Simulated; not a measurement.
# Lu2Ni2O3Se2, r2SCAN +U: a self-consistent calculation at fixed positions

Program: an electronic-structure code (development build), plane waves with its own PAW datasets. The cell is a known structure type with other elements put in, then strained and with its atoms displaced. It was generated, and needn't be a real material.

## Input

Lengths are in Å, energies in eV and positions fractional. Keys for the starting density, mixing and convergence are left out.

```yaml
crystal:
  lattice:
    - [-0.011222, 4.12513, 0.029062]
    - [3.822588, -0.011222, 0.092653]
    - [1.695959, 1.99117, -8.813195]
  atoms:
    - { symbol: Lu, position: [0.676751, 0.687295, 0.630318] }
    - { symbol: Lu, position: [0.319293, 0.321369, 0.370409] }
    - { symbol: Ni, position: [0.985954, 0.497612, 0.987937], spin: 2.0 }
    - { symbol: Ni, position: [0.500289, 0.018165, 0.003349], spin: -2.0 }
    - { symbol: O, position: [0.24072, 0.747715, 0.51002] }
    - { symbol: O, position: [0.745528, 0.256957, 0.494026] }
    - { symbol: O, position: [0.51668, 0.493646, 0.994592] }
    - { symbol: Se, position: [0.108398, 0.102808, 0.805073] }
    - { symbol: Se, position: [0.899468, 0.871441, 0.190622] }
kpoints:
  mp_grid: { grid: [5, 5, 2], shift: [0.5, 0.0, 0.0] }
magnetization:
  spin_polarized: true
scf:
  occupations: { method: fermi_dirac }
hamiltonian:
  pseudopotentials: { kind: paw }
  xc: r2scan
  hubbard:
    projectors: all-electron-ortho-atomic
    sites:
      - { species: Ni, l: d, u_eff: 3.33 }
      - { species: Se, l: p, u_eff: 0.0 }
    v: [{ species: [Ni, Se], l: [d, p], v: 1.33, r_cut: 2.897 }]
basis:
  ecutwfc: 500
```

## Result

- Free energy: -53849.0649 eV per cell, -5983.2294 eV per atom (its zero depends on the PAW datasets)
- Energy extrapolated to zero smearing: -53849.0649 eV per cell
- Valence electrons: 136
- k-points at the start of the run: 26
- Spin: collinear
- Total spin moment of the cell: about 0.0 μB

Electrons near each atom are the smooth valence density's integral over a sphere (radii in Å: Lu 1.40, Ni 1.38, O 0.95, Se 1.40). The spheres may overlap, only waves up to 11 Å⁻¹ are summed, and the values aren't ionic charges. The spin moments are the program's own, from other spheres that don't overlap.

| Atom | Electrons | Spin moment, μB |
|---|---|---|
| Lu 1 | 22.82 | 0.00 |
| Lu 2 | 22.78 | 0.00 |
| Ni 3 | 17.60 | 1.47 |
| Ni 4 | 17.75 | -1.46 |
| O 5 | 5.73 | 0.00 |
| O 6 | 5.74 | 0.00 |
| O 7 | 5.80 | 0.03 |
| Se 8 | 15.23 | 0.01 |
| Se 9 | 15.19 | 0.00 |

Long-wave Fourier components of the smooth valence density, as its integral over the cell times exp(-iG·r), in electrons:

| h k l | d, Å | Re | Im |
|---|---|---|---|
| 0 0 1 | 8.866 | 7.03 | 1.51 |
| 0 0 2 | 4.433 | 24.5 | 1.25 |
| 1 0 0 | 4.030 | -1.81 | 1.21 |
| 1 0 1 | 4.005 | 2.59 | 2.78 |
| 0 1 0 | 3.771 | -2.65 | -0.16 |
| 0 1 1 | 3.697 | 1.73 | -1.18 |
| 1 0 -1 | 3.406 | 22.6 | 1.32 |
| 1 0 2 | 3.359 | 23.1 | 4.41 |
| 0 1 -1 | 3.280 | 21.6 | -1.89 |
| 0 1 2 | 3.140 | 26.1 | -6.31 |
| 0 0 3 | 2.955 | 29.0 | 2.02 |
| 1 -1 0 | 2.811 | 23.2 | -4.45 |
| 1 1 1 | 2.794 | 23.1 | 0.04 |
| 1 0 -2 | 2.709 | -51.7 | 0.01 |

This state isn't known to be the ground state.
